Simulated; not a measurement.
# Cs2N2O6, revPBE with spin-orbit coupling: a self-consistent calculation at fixed positions

Program: an electronic-structure code (development build), plane waves with its own PAW datasets. The cell matches entry 2106533 of the Crystallography Open Database, at 1.005 times its volume per atom.

## Input

Lengths are in Å, energies in eV and positions fractional. Keys for the starting density, mixing and convergence are left out.

```yaml
crystal:
  lattice:
    - [5.846758, 0.0, 0.0]
    - [0.0, 5.151598, 0.0]
    - [0.0, 0.0, 4.986322]
  atoms:
    - { symbol: Cs, position: [0.0, 0.5, 0.59] }
    - { symbol: Cs, position: [0.5, 0.0, 0.41] }
    - { symbol: "N", position: [0.0, 0.0, 0.0] }
    - { symbol: "N", position: [0.5, 0.5, 0.0] }
    - { symbol: O, position: [0.18, 0.0, 0.88] }
    - { symbol: O, position: [0.82, 0.0, 0.88] }
    - { symbol: O, position: [0.68, 0.5, 0.12] }
    - { symbol: O, position: [0.32, 0.5, 0.12] }
    - { symbol: O, position: [0.0, 0.0, 0.24] }
    - { symbol: O, position: [0.5, 0.5, 0.76] }
kpoints:
  mp_grid: { grid: [3, 4, 4], shift: [0.5, 0.5, 0.5] }
magnetization:
  noncollinear: true
  spin_orbit: true
scf:
  occupations: { method: cold, width: 0.1467 }
hamiltonian:
  pseudopotentials: { kind: paw_fr }
  xc: revpbe
basis:
  ecutwfc: 420
```

## Result

- Free energy: -15539.9165 eV per cell, -1553.9916 eV per atom (its zero depends on the PAW datasets)
- Energy extrapolated to zero smearing: -15539.9165 eV per cell
- Valence electrons: 64
- k-points at the start of the run: 8
- Spin: spinor wavefunctions, with every site's spin moment under 0.01 μB

Electrons near each atom are the smooth valence density's integral over a sphere (radii in Å: Cs 1.40, N 1.02, O 0.95). The spheres may overlap, only waves up to 11 Å⁻¹ are summed, and the values aren't ionic charges.

| Atom | Electrons |
|---|---|
| Cs 1 | 6.74 |
| Cs 2 | 6.74 |
| N 3 | 7.32 |
| N 4 | 7.32 |
| O 5 | 6.12 |
| O 6 | 6.12 |
| O 7 | 6.12 |
| O 8 | 6.12 |
| O 9 | 6.16 |
| O 10 | 6.16 |

Long-wave Fourier components of the smooth valence density, as its integral over the cell times exp(-iG·r), in electrons:

| h k l | d, Å | Re | Im |
|---|---|---|---|
| 0 0 1 | 4.986 | 14.5 | 0.00 |
| 1 1 0 | 3.865 | 16.6 | 0.00 |
| 1 -1 0 | 3.865 | 16.6 | 0.00 |
| 1 0 1 | 3.794 | 0.00 | 0.60 |
| 1 0 -1 | 3.794 | 0.00 | -0.60 |
| 0 1 1 | 3.583 | 0.00 | -0.78 |
| 0 1 -1 | 3.583 | 0.00 | 0.78 |
| 1 1 1 | 3.055 | 17.2 | 0.00 |
| 1 1 -1 | 3.055 | 17.2 | 0.00 |
| 1 -1 1 | 3.055 | 17.2 | 0.00 |
| 1 -1 -1 | 3.055 | 17.2 | 0.00 |
| 2 0 0 | 2.923 | 8.62 | 0.00 |
| 0 2 0 | 2.576 | 33.3 | 0.00 |
| 2 0 1 | 2.522 | -5.33 | 0.00 |

This state isn't known to be the ground state.
